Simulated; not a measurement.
# Al2, r2SCAN: a self-consistent calculation at fixed positions

Program: an electronic-structure code (development build), plane waves with its own PAW datasets. The cell is a known structure type with other elements put in, then strained and with its atoms displaced. It was generated, and needn't be a real material.

## Input

Lengths are in Å, energies in eV and positions fractional. Keys for the starting density, mixing and convergence are left out.

```yaml
crystal:
  lattice:
    - [2.915505, -0.020526, 0.014441]
    - [-1.475529, 2.503892, -0.019041]
    - [0.022506, -0.021272, 4.512076]
  atoms:
    - { symbol: Al, position: [0.322465, 0.667794, 0.286458] }
    - { symbol: Al, position: [0.653179, 0.315259, 0.729385] }
kpoints:
  mp_grid: { grid: [7, 7, 4], shift: [0.5, 0.0, 0.5] }
magnetization:
  spin_polarized: false
scf:
  occupations: { method: gaussian, width: 0.1398 }
  lower_state_search: "off"
hamiltonian:
  pseudopotentials: { kind: paw }
  xc: r2scan
basis:
  ecutwfc: 500
```

## Result

- Free energy: -1080.5105 eV per cell, -540.2553 eV per atom (its zero depends on the PAW datasets)
- Energy extrapolated to zero smearing: -1080.5077 eV per cell
- Valence electrons: 6
- k-points at the start of the run: 98
- Spin: not polarised

Electrons near each atom are the smooth valence density's integral over a sphere (radii in Å: Al 1.40). The spheres may overlap, only waves up to 11 Å⁻¹ are summed, and the values aren't ionic charges.

| Atom | Electrons |
|---|---|
| Al 1 | 2.18 |
| Al 2 | 2.18 |

Long-wave Fourier components of the smooth valence density, as its integral over the cell times exp(-iG·r), in electrons:

| h k l | d, Å | Re | Im |
|---|---|---|---|
| 0 0 1 | 4.512 | -0.55 | 0.03 |
| 1 -1 0 | 2.532 | -0.15 | 0.00 |
| 1 0 0 | 2.501 | -0.12 | -0.01 |
| 0 1 0 | 2.493 | -0.08 | 0.00 |
| 0 0 2 | 2.256 | 0.17 | -0.02 |
| 1 -1 1 | 2.221 | -0.11 | 0.00 |
| 1 -1 -1 | 2.196 | 0.18 | 0.01 |
| 1 0 1 | 2.191 | 0.18 | 0.00 |
| 0 1 -1 | 2.191 | 0.18 | 0.02 |
| 1 0 -1 | 2.184 | -0.16 | -0.02 |
| 0 1 1 | 2.174 | -0.18 | 0.00 |
| 1 -1 2 | 1.696 | -0.06 | 0.00 |
| 0 1 -2 | 1.681 | -0.20 | -0.03 |
| 1 0 2 | 1.678 | -0.22 | 0.00 |

This state isn't known to be the ground state.
